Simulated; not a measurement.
# Th2, PBE: a self-consistent calculation at fixed positions

Program: an electronic-structure code (development build), plane waves with its own PAW datasets. The cell is a known structure type with other elements put in, at an estimated volume. It was generated, and needn't be a real material.

## Input

Lengths are in Å, energies in eV and positions fractional. Keys for the starting density, mixing and convergence are left out.

```yaml
crystal:
  lattice:
    - [2.130928, 3.690875, 0.0]
    - [-2.130928, 3.690875, 0.0]
    - [0.0, 0.0, 6.981735]
  atoms:
    - { symbol: Th, position: [0.33333, 0.33334, 0.25] }
    - { symbol: Th, position: [0.66666, 0.66667, 0.75] }
kpoints:
  mp_grid: { grid: [5, 5, 3], shift: [0.0, 0.0, 0.0] }
magnetization:
  spin_polarized: false
scf:
  occupations: { method: cold, width: 0.2846 }
  lower_state_search: "off"
hamiltonian:
  pseudopotentials: { kind: paw }
  xc: pbe
basis:
  ecutwfc: 420
```

## Result

- Free energy: -26464.7739 eV per cell, -13232.3869 eV per atom (its zero depends on the PAW datasets)
- Energy extrapolated to zero smearing: -26464.7745 eV per cell
- Valence electrons: 24
- k-points at the start of the run: 10
- Spin: not polarised

Electrons near each atom are the smooth valence density's integral over a sphere (radii in Å: Th 1.40). The spheres may overlap, only waves up to 11 Å⁻¹ are summed, and the values aren't ionic charges.

| Atom | Electrons |
|---|---|
| Th 1 | 8.32 |
| Th 2 | 8.32 |

Long-wave Fourier components of the smooth valence density, as its integral over the cell times exp(-iG·r), in electrons:

| h k l | d, Å | Re | Im |
|---|---|---|---|
| 1 1 0 | 3.691 | -5.29 | 0.00 |
| 0 1 0 | 3.691 | -5.29 | 0.00 |
| 1 0 0 | 3.691 | -5.29 | 0.00 |
| 0 0 2 | 3.491 | -9.65 | 0.00 |
| 0 1 1 | 3.263 | -7.42 | 0.00 |
| 0 1 -1 | 3.263 | 7.42 | 0.00 |
| 1 0 1 | 3.263 | -7.42 | 0.00 |
| 1 0 -1 | 3.263 | 7.42 | 0.00 |
| 1 1 1 | 3.263 | 7.42 | 0.00 |
| 1 1 -1 | 3.263 | -7.42 | 0.00 |
| 0 1 2 | 2.536 | 2.66 | 0.00 |
| 0 1 -2 | 2.536 | 2.66 | 0.00 |
| 1 0 2 | 2.536 | 2.66 | 0.00 |
| 1 0 -2 | 2.536 | 2.66 | 0.00 |

This state isn't known to be the ground state.
